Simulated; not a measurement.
# Pd2SnMn, PBE with spin-orbit coupling: a self-consistent calculation at fixed positions

Program: an electronic-structure code (development build), plane waves with its own PAW datasets. The cell is strained, with displaced atoms. It was generated, and needn't be a real material.

## Input

Lengths are in Å, energies in eV and positions fractional. Keys for the starting density, mixing and convergence are left out.

```yaml
crystal:
  lattice:
    - [-0.044851, 3.15303, 3.289996]
    - [3.179302, -0.036716, 3.281861]
    - [3.121987, 3.087579, 0.0206]
  atoms:
    - { symbol: Pd, position: [0.492179, 0.502849, 0.494934] }
    - { symbol: Sn, position: [0.786966, 0.710252, 0.779278] }
    - { symbol: Mn, position: [0.256241, 0.241711, 0.254056] }
    - { symbol: Pd, position: [0.975182, 0.97377, 0.006703] }
kpoints:
  mp_grid: { grid: [5, 5, 5], shift: [0.5, 0.5, 0.0] }
magnetization:
  noncollinear: true
  spin_orbit: true
scf:
  occupations: { method: cold, width: 0.2215 }
hamiltonian:
  pseudopotentials: { kind: paw_fr }
  xc: pbe
basis:
  ecutwfc: 420
```

## Result

- Free energy: -23874.4634 eV per cell, -5968.6158 eV per atom (its zero depends on the PAW datasets)
- Energy extrapolated to zero smearing: -23874.4515 eV per cell
- Valence electrons: 65
- k-points at the start of the run: 63
- Spin: spinor wavefunctions, with every site's spin moment under 0.01 μB

Electrons near each atom are the smooth valence density's integral over a sphere (radii in Å: Pd 1.40, Sn 1.40, Mn 1.40). The spheres may overlap, only waves up to 11 Å⁻¹ are summed, and the values aren't ionic charges.

| Atom | Electrons |
|---|---|
| Pd 1 | 17.39 |
| Sn 2 | 12.42 |
| Mn 3 | 14.27 |
| Pd 4 | 17.41 |

Long-wave Fourier components of the smooth valence density, as its integral over the cell times exp(-iG·r), in electrons:

| h k l | d, Å | Re | Im |
|---|---|---|---|
| 1 0 0 | 3.735 | 1.61 | -0.91 |
| 0 1 0 | 3.723 | -1.95 | 0.08 |
| 1 1 1 | 3.663 | -1.92 | 5.07 |
| 0 0 1 | 3.632 | 1.43 | -3.25 |
| 1 1 0 | 3.276 | 4.56 | 4.05 |
| 0 1 1 | 3.172 | 5.00 | 0.83 |
| 1 0 1 | 3.137 | 5.65 | 6.50 |
| 1 2 1 | 2.283 | 31.4 | 5.05 |
| 2 1 1 | 2.276 | 30.8 | 1.90 |
| 1 0 -1 | 2.274 | 32.0 | 1.47 |
| 1 -1 0 | 2.268 | 31.3 | -3.07 |
| 0 1 -1 | 2.256 | 31.1 | 4.54 |
| 1 1 2 | 2.195 | 30.2 | 0.46 |
| 2 1 0 | 1.970 | -1.68 | 5.16 |

A later search on this cell and these settings reached a state 473 meV per atom lower, so the state above isn't the ground state.
